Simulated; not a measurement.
# Er4GaGe4Ni2, a composed functional: a self-consistent calculation at fixed positions

Program: an electronic-structure code (development build), plane waves with its own PAW datasets. The cell is a known structure type with other elements put in, then strained and with its atoms displaced. It was generated, and needn't be a real material.

## Input

Lengths are in Å, energies in eV and positions fractional. Keys for the starting density, mixing and convergence are left out.

```yaml
crystal:
  lattice:
    - [-0.029973, 4.082279, 0.032828]
    - [7.614436, -2.095936, -0.066094]
    - [2.233367, -0.067582, -6.575104]
  atoms:
    - { symbol: Er, position: [0.456327, 0.848405, 0.404786] }
    - { symbol: Er, position: [0.630192, 0.175461, 0.654093] }
    - { symbol: Er, position: [0.377524, 0.670929, 0.947468] }
    - { symbol: Er, position: [0.663197, 0.300379, 0.066419] }
    - { symbol: Ga, position: [0.030029, 0.978161, 0.012521] }
    - { symbol: Ge, position: [0.219726, 0.421125, 0.731388] }
    - { symbol: Ge, position: [0.786118, 0.608623, 0.247375] }
    - { symbol: Ge, position: [0.034271, 0.107668, 0.328552] }
    - { symbol: Ge, position: [0.055647, 0.918367, 0.644686] }
    - { symbol: Ni, position: [0.290551, 0.458135, 0.316741] }
    - { symbol: Ni, position: [0.802794, 0.611073, 0.628962] }
kpoints:
  mp_grid: { grid: [5, 3, 3], shift: [0.5, 0.5, 0.5] }
magnetization:
  spin_polarized: false
scf:
  occupations: { method: fermi_dirac, width: 0.0131 }
  lower_state_search: "off"
hamiltonian:
  pseudopotentials: { kind: paw }
  xc: { exchange: b88, correlation: pbe }
basis:
  ecutwfc: 420
```

## Result

- Free energy: -81186.1875 eV per cell, -7380.5625 eV per atom (its zero depends on the PAW datasets)
- Energy extrapolated to zero smearing: -81186.1519 eV per cell
- Valence electrons: 193
- k-points at the start of the run: 23
- Spin: not polarised

Electrons near each atom are the smooth valence density's integral over a sphere (radii in Å: Er 1.40, Ga 1.40, Ge 1.40, Ni 1.38). The spheres may overlap, only waves up to 11 Å⁻¹ are summed, and the values aren't ionic charges.

| Atom | Electrons |
|---|---|
| Er 1 | 20.27 |
| Er 2 | 20.13 |
| Er 3 | 20.23 |
| Er 4 | 20.15 |
| Ga 5 | 11.97 |
| Ge 6 | 13.12 |
| Ge 7 | 13.47 |
| Ge 8 | 13.39 |
| Ge 9 | 13.45 |
| Ni 10 | 17.98 |
| Ni 11 | 17.78 |

Long-wave Fourier components of the smooth valence density, as its integral over the cell times exp(-iG·r), in electrons:

| h k l | d, Å | Re | Im |
|---|---|---|---|
| 0 1 0 | 7.179 | -12.8 | 5.46 |
| 0 0 1 | 6.560 | -12.6 | -1.83 |
| 0 1 1 | 5.900 | -11.3 | -3.60 |
| 0 1 -1 | 4.205 | -10.3 | -10.1 |
| 1 -1 0 | 3.935 | 3.20 | 2.22 |
| 1 0 0 | 3.917 | -11.6 | 1.86 |
| 0 2 1 | 3.701 | -3.67 | -8.74 |
| 0 2 0 | 3.590 | 4.09 | -8.98 |
| 1 -1 -1 | 3.542 | -12.5 | 11.0 |
| 1 0 1 | 3.479 | -7.33 | 1.74 |
| 0 1 2 | 3.439 | -1.56 | 15.1 |
| 0 0 2 | 3.280 | -6.56 | -11.3 |
| 1 0 -1 | 3.258 | 1.73 | -5.66 |
| 1 -1 1 | 3.228 | 10.6 | -10.1 |

This state isn't known to be the ground state.
